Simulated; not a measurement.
# Zr2S2Si2F3Mo, PBEsol: a self-consistent calculation at fixed positions

Program: an electronic-structure code (development build), plane waves with its own PAW datasets. The cell is a stack of two films. It was generated, and needn't be a real material.

## Input

Lengths are in Å, energies in eV and positions fractional. Keys for the starting density, mixing and convergence are left out.

```yaml
crystal:
  lattice:
    - [3.700195, 0.003329, -0.059951]
    - [-0.003329, -3.841779, 0.005709]
    - [-0.195507, -0.018618, 12.556761]
  atoms:
    - { symbol: Zr, position: [0.720405, 0.399043, 0.085294] }
    - { symbol: Zr, position: [0.150186, 0.916946, 0.364175] }
    - { symbol: S, position: [0.70525, 0.414673, 0.284408] }
    - { symbol: S, position: [0.247493, 0.931173, 0.123742] }
    - { symbol: Si, position: [0.222086, 0.438481, 0.50552] }
    - { symbol: Si, position: [0.66402, 0.905068, 0.524553] }
    - { symbol: F, position: [0.562159, 0.653455, 0.729546] }
    - { symbol: F, position: [0.090259, 0.161499, 0.728155] }
    - { symbol: F, position: [0.580849, 0.117156, 0.902336] }
    - { symbol: Mo, position: [0.563264, 0.182785, 0.725023] }
kpoints:
  mp_grid: { grid: [5, 5, 2], shift: [0.5, 0.0, 0.0] }
magnetization:
  spin_polarized: true
scf:
  occupations: { method: methfessel_paxton, width: 0.2693 }
hamiltonian:
  pseudopotentials: { kind: paw }
  xc: pbesol
basis:
  ecutwfc: 420
```

## Result

- Free energy: -18571.7502 eV per cell, -1857.1750 eV per atom (its zero depends on the PAW datasets)
- Energy extrapolated to zero smearing: -18571.7500 eV per cell
- Valence electrons: 79
- k-points at the start of the run: 26
- Spin: collinear
- Total spin moment of the cell: about -0.7 μB

Electrons near each atom are the smooth valence density's integral over a sphere (radii in Å: Zr 1.40, S 1.32, Si 1.40, F 0.96, Mo 1.40). The spheres may overlap, only waves up to 11 Å⁻¹ are summed, and the values aren't ionic charges. The spin moments are the program's own, from other spheres that don't overlap.

| Atom | Electrons | Spin moment, μB |
|---|---|---|
| Zr 1 | 9.89 | -0.24 |
| Zr 2 | 10.08 | -0.01 |
| S 3 | 5.40 | 0.00 |
| S 4 | 5.38 | 0.01 |
| Si 5 | 3.40 | 0.01 |
| Si 6 | 3.37 | 0.00 |
| F 7 | 6.84 | -0.01 |
| F 8 | 6.91 | -0.01 |
| F 9 | 6.63 | 0.00 |
| Mo 10 | 13.64 | -0.09 |

Long-wave Fourier components of the smooth valence density, as its integral over the cell times exp(-iG·r), in electrons:

| h k l | d, Å | Re | Im |
|---|---|---|---|
| 0 0 1 | 12.552 | -0.57 | 7.56 |
| 0 0 2 | 6.276 | -16.9 | -3.72 |
| 0 0 3 | 4.184 | 9.55 | -25.0 |
| 0 1 0 | 3.842 | 8.72 | -13.5 |
| 1 0 0 | 3.699 | -12.8 | 6.29 |
| 0 1 1 | 3.677 | 7.44 | -1.66 |
| 0 1 -1 | 3.671 | -13.2 | -12.0 |
| 1 0 -1 | 3.579 | -1.64 | 22.0 |
| 1 0 1 | 3.518 | -10.2 | -4.62 |
| 0 1 2 | 3.281 | -5.80 | 14.5 |
| 0 1 -2 | 3.272 | 1.01 | -3.58 |
| 1 0 -2 | 3.232 | 0.36 | -3.00 |
| 1 0 2 | 3.143 | 9.87 | 1.70 |
| 0 0 4 | 3.138 | 3.06 | 4.16 |

This state isn't known to be the ground state.
